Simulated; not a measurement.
# Pb, PBE: a self-consistent calculation at fixed positions

Program: an electronic-structure code (development build), plane waves with its own PAW datasets. The cell is a known structure type with other elements put in, at an estimated volume. It was generated, and needn't be a real material.

## Input

Lengths are in Å, energies in eV and positions fractional. Keys for the starting density, mixing and convergence are left out.

```yaml
crystal:
  lattice:
    - [1.818095, 1.049679, 2.342809]
    - [-1.818095, 1.049679, 2.342809]
    - [0.0, -2.099359, 2.342809]
  atoms:
    - { symbol: Pb, position: [0.0, 0.0, 0.0] }
kpoints:
  mp_grid: { grid: [6, 6, 6], shift: [0.5, 0.5, 0.5] }
magnetization:
  spin_polarized: false
scf:
  occupations: { method: fermi_dirac }
  lower_state_search: "off"
hamiltonian:
  pseudopotentials: { kind: paw }
  xc: pbe
basis:
  ecutwfc: 420
```

## Result

- Free energy: -11906.1123 eV per cell, -11906.1123 eV per atom (its zero depends on the PAW datasets)
- Energy extrapolated to zero smearing: -11906.1002 eV per cell
- Valence electrons: 14
- k-points at the start of the run: 28
- Spin: not polarised

Electrons near each atom are the smooth valence density's integral over a sphere (radii in Å: Pb 1.40). The spheres may overlap, only waves up to 11 Å⁻¹ are summed, and the values aren't ionic charges.

| Atom | Electrons |
|---|---|
| Pb 1 | 12.08 |

Long-wave Fourier components of the smooth valence density, as its integral over the cell times exp(-iG·r), in electrons:

| h k l | d, Å | Re | Im |
|---|---|---|---|
| 0 1 0 | 2.874 | 7.12 | 0.00 |
| 1 0 0 | 2.874 | 7.12 | 0.00 |
| 0 0 1 | 2.874 | 7.12 | 0.00 |
| 0 1 1 | 2.345 | 5.49 | 0.00 |
| 1 1 0 | 2.345 | 5.49 | 0.00 |
| 1 0 1 | 2.345 | 5.49 | 0.00 |
| 1 1 1 | 2.343 | 5.46 | 0.00 |
| 1 -1 0 | 1.818 | 3.56 | 0.00 |
| 0 1 -1 | 1.818 | 3.56 | 0.00 |
| 1 0 -1 | 1.818 | 3.56 | 0.00 |
| 1 -1 1 | 1.536 | 2.39 | 0.00 |
| 1 -1 -1 | 1.536 | 2.39 | 0.00 |
| 1 1 -1 | 1.536 | 2.39 | 0.00 |
| 1 2 1 | 1.534 | 2.39 | 0.00 |

This state isn't known to be the ground state.
